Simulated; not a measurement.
# CuO2Si2Se2, PBE with spin-orbit coupling: a self-consistent calculation at fixed positions

Program: an electronic-structure code (development build), plane waves with its own PAW datasets. The cell is a known structure type with other elements put in, then strained and with its atoms displaced. It was generated, and needn't be a real material.

## Input

Lengths are in Å, energies in eV and positions fractional. Keys for the starting density, mixing and convergence are left out.

```yaml
crystal:
  lattice:
    - [-0.000156, 3.737548, 0.00143]
    - [3.733074, -0.000156, 0.001547]
    - [1.863463, 1.865927, -7.238298]
  atoms:
    - { symbol: Cu, position: [0.96854, 0.000203, 0.989311] }
    - { symbol: O, position: [0.463676, 0.941575, 0.026095] }
    - { symbol: O, position: [0.953966, 0.529238, 0.993849] }
    - { symbol: Si, position: [0.339876, 0.401297, 0.231653] }
    - { symbol: Si, position: [0.616517, 0.614661, 0.792664] }
    - { symbol: Se, position: [0.176444, 0.173921, 0.635816] }
    - { symbol: Se, position: [0.829045, 0.840604, 0.379979] }
kpoints:
  mp_grid: { grid: [5, 5, 3], shift: [0.0, 0.0, 0.0] }
magnetization:
  noncollinear: true
  spin_orbit: true
scf:
  occupations: { method: fermi_dirac }
hamiltonian:
  pseudopotentials: { kind: paw_fr }
  xc: pbe
basis:
  ecutwfc: 420
```

## Result

- Free energy: -19965.4812 eV per cell, -2852.2116 eV per atom (its zero depends on the PAW datasets)
- Energy extrapolated to zero smearing: -19965.4097 eV per cell
- Valence electrons: 71
- k-points at the start of the run: 38
- Spin: spinor wavefunctions, with every site's spin moment under 0.01 μB

Electrons near each atom are the smooth valence density's integral over a sphere (radii in Å: Cu 1.40, O 0.95, Si 1.40, Se 1.40). The spheres may overlap, only waves up to 11 Å⁻¹ are summed, and the values aren't ionic charges.

| Atom | Electrons |
|---|---|
| Cu 1 | 19.83 |
| O 2 | 5.64 |
| O 3 | 5.69 |
| Si 4 | 2.85 |
| Si 5 | 2.85 |
| Se 6 | 14.94 |
| Se 7 | 14.91 |

Long-wave Fourier components of the smooth valence density, as its integral over the cell times exp(-iG·r), in electrons:

| h k l | d, Å | Re | Im |
|---|---|---|---|
| 0 0 1 | 7.240 | 9.87 | 1.43 |
| 0 0 2 | 3.620 | 21.1 | 1.41 |
| 1 0 0 | 3.620 | 24.4 | 2.88 |
| 1 0 1 | 3.618 | 19.9 | 4.66 |
| 0 1 0 | 3.616 | 25.0 | 2.18 |
| 0 1 1 | 3.614 | 19.9 | 2.35 |
| 1 0 -1 | 2.956 | -5.04 | 0.87 |
| 0 1 -1 | 2.954 | -6.13 | 2.15 |
| 1 0 2 | 2.954 | -5.33 | 8.95 |
| 0 1 2 | 2.952 | -3.63 | 5.11 |
| 1 -1 0 | 2.641 | 26.6 | 2.16 |
| 1 1 1 | 2.641 | 25.9 | -0.90 |
| 1 1 0 | 2.482 | -4.21 | 0.63 |
| 1 -1 1 | 2.481 | -6.55 | 3.03 |

This state isn't known to be the ground state.
